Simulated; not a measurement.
# Se6Gd2Ba2Au2, r2SCAN: a self-consistent calculation at fixed positions

Program: an electronic-structure code (development build), plane waves with its own PAW datasets. The cell is strained, with displaced atoms. It was generated, and needn't be a real material.

## Input

Lengths are in Å, energies in eV and positions fractional. Keys for the starting density, mixing and convergence are left out.

```yaml
crystal:
  lattice:
    - [4.337822, -0.099198, 0.020794]
    - [2.334194, -7.15768, 0.096034]
    - [-0.052613, 0.130042, -10.655654]
  atoms:
    - { symbol: Se, position: [0.333643, 0.304621, 0.933195] }
    - { symbol: Se, position: [0.705512, 0.695115, 0.458001] }
    - { symbol: Se, position: [0.67364, 0.707948, 0.06912] }
    - { symbol: Se, position: [0.306803, 0.291079, 0.534578] }
    - { symbol: Gd, position: [0.023566, 0.912459, 0.015876] }
    - { symbol: Gd, position: [0.048097, 0.963696, 0.512932] }
    - { symbol: Ba, position: [0.75509, 0.514378, 0.74582] }
    - { symbol: Ba, position: [0.322067, 0.466896, 0.2766] }
    - { symbol: Se, position: [0.069721, 0.874861, 0.741388] }
    - { symbol: Se, position: [0.978064, 0.164392, 0.254271] }
    - { symbol: Au, position: [0.443938, 0.069106, 0.765607] }
    - { symbol: Au, position: [0.513475, 0.936356, 0.25875] }
kpoints:
  mp_grid: { grid: [5, 3, 2], shift: [0.5, 0.0, 0.0] }
magnetization:
  spin_polarized: false
scf:
  occupations: { method: fermi_dirac, width: 0.0582 }
  lower_state_search: standard
hamiltonian:
  pseudopotentials: { kind: paw }
  xc: r2scan
basis:
  ecutwfc: 500
```

## Result

- Free energy: -89818.7702 eV per cell, -7484.8975 eV per atom (its zero depends on the PAW datasets)
- Energy extrapolated to zero smearing: -89818.6983 eV per cell
- Valence electrons: 190
- k-points at the start of the run: 16
- Spin: not polarised

Electrons near each atom are the smooth valence density's integral over a sphere (radii in Å: Se 1.40, Gd 1.40, Ba 1.40, Au 1.40). The spheres may overlap, only waves up to 11 Å⁻¹ are summed, and the values aren't ionic charges.

| Atom | Electrons |
|---|---|
| Se 1 | 15.07 |
| Se 2 | 15.11 |
| Se 3 | 15.26 |
| Se 4 | 15.02 |
| Gd 5 | 15.84 |
| Gd 6 | 15.83 |
| Ba 7 | 7.33 |
| Ba 8 | 7.39 |
| Se 9 | 15.33 |
| Se 10 | 15.22 |
| Au 11 | 17.94 |
| Au 12 | 17.94 |

Long-wave Fourier components of the smooth valence density, as its integral over the cell times exp(-iG·r), in electrons:

| h k l | d, Å | Re | Im |
|---|---|---|---|
| 0 0 1 | 10.653 | -4.14 | -1.19 |
| 0 1 0 | 7.101 | 45.4 | 8.01 |
| 0 1 -1 | 5.975 | -7.39 | 1.91 |
| 0 1 1 | 5.844 | 7.04 | 6.37 |
| 0 0 2 | 5.327 | -0.56 | 1.61 |
| 0 1 -2 | 4.311 | -32.0 | 15.8 |
| 0 1 2 | 4.213 | -8.45 | 7.90 |
| 1 1 0 | 4.200 | -21.6 | -4.01 |
| 1 0 0 | 4.093 | -1.09 | -12.1 |
| 1 1 -1 | 3.928 | 21.8 | 4.17 |
| 1 1 1 | 3.886 | -19.0 | 9.00 |
| 1 0 -1 | 3.823 | -22.8 | 0.65 |
| 1 0 1 | 3.819 | 14.6 | 3.90 |
| 0 0 3 | 3.551 | -7.64 | -2.08 |

This state isn't known to be the ground state.
